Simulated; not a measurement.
# RuNaO2, a composed functional: a self-consistent calculation at fixed positions

Program: an electronic-structure code (development build), plane waves with its own PAW datasets. The cell is strained, with displaced atoms. It was generated, and needn't be a real material.

## Input

Lengths are in Å, energies in eV and positions fractional. Keys for the starting density, mixing and convergence are left out.

```yaml
crystal:
  lattice:
    - [1.526154, 2.609687, -0.020212]
    - [-1.513938, 2.602635, -0.020956]
    - [-0.002717, -1.780728, 5.548457]
  atoms:
    - { symbol: Ru, position: [0.566245, 0.523318, 0.534672], spin: 2.0 }
    - { symbol: Na, position: [0.009022, 0.953718, 0.019315] }
    - { symbol: O, position: [0.221095, 0.224846, 0.694979] }
    - { symbol: O, position: [0.760094, 0.76371, 0.288432] }
kpoints:
  mp_grid: { grid: [7, 7, 3], shift: [0, 0, 0] }
magnetization:
  spin_polarized: true
scf:
  occupations: { method: fermi_dirac }
hamiltonian:
  pseudopotentials: { kind: paw }
  xc:
    exchange: pbe
    correlation: pbe
    exx: { coeff: 0.299, omega: 0.141 }
basis:
  ecutwfc: 420
```

## Result

- Free energy: -8500.4603 eV per cell, -2125.1151 eV per atom (its zero depends on the PAW datasets)
- Energy extrapolated to zero smearing: -8500.4602 eV per cell
- Valence electrons: 37
- k-points at the start of the run: 74
- Spin: collinear
- Total spin moment of the cell: about 1.0 μB

Electrons near each atom are the smooth valence density's integral over a sphere (radii in Å: Ru 1.40, Na 1.40, O 0.95). The spheres may overlap, only waves up to 11 Å⁻¹ are summed, and the values aren't ionic charges. The spin moments are the program's own, from other spheres that don't overlap.

| Atom | Electrons | Spin moment, μB |
|---|---|---|
| Ru 1 | 15.69 | 0.56 |
| Na 2 | 8.50 | 0.00 |
| O 3 | 5.90 | 0.06 |
| O 4 | 5.69 | 0.06 |

Long-wave Fourier components of the smooth valence density, as the integral over the cell of the density times exp(-iG·r), in electrons:

| h k l | d, Å | Re | Im |
|---|---|---|---|
| 0 0 1 | 5.534 | -8.43 | 1.68 |
| 0 0 2 | 2.767 | 7.09 | -6.06 |
| 1 0 0 | 2.596 | -0.36 | 3.05 |
| 0 1 0 | 2.585 | -1.18 | 3.04 |
| 1 1 -1 | 2.581 | -1.52 | 4.98 |
| 1 0 -1 | 2.514 | 6.27 | -1.25 |
| 0 1 -1 | 2.505 | 5.89 | 3.17 |
| 1 1 0 | 2.475 | 5.06 | -3.51 |
| 1 1 -2 | 2.223 | 18.5 | 1.72 |
| 1 0 1 | 2.215 | 17.4 | -4.35 |
| 0 1 1 | 2.208 | 18.1 | -0.87 |
| 1 0 -2 | 2.070 | 1.96 | 0.80 |
| 0 1 -2 | 2.066 | 1.54 | 0.84 |
| 1 1 1 | 2.034 | 4.19 | 5.32 |

This state isn't known to be the ground state.
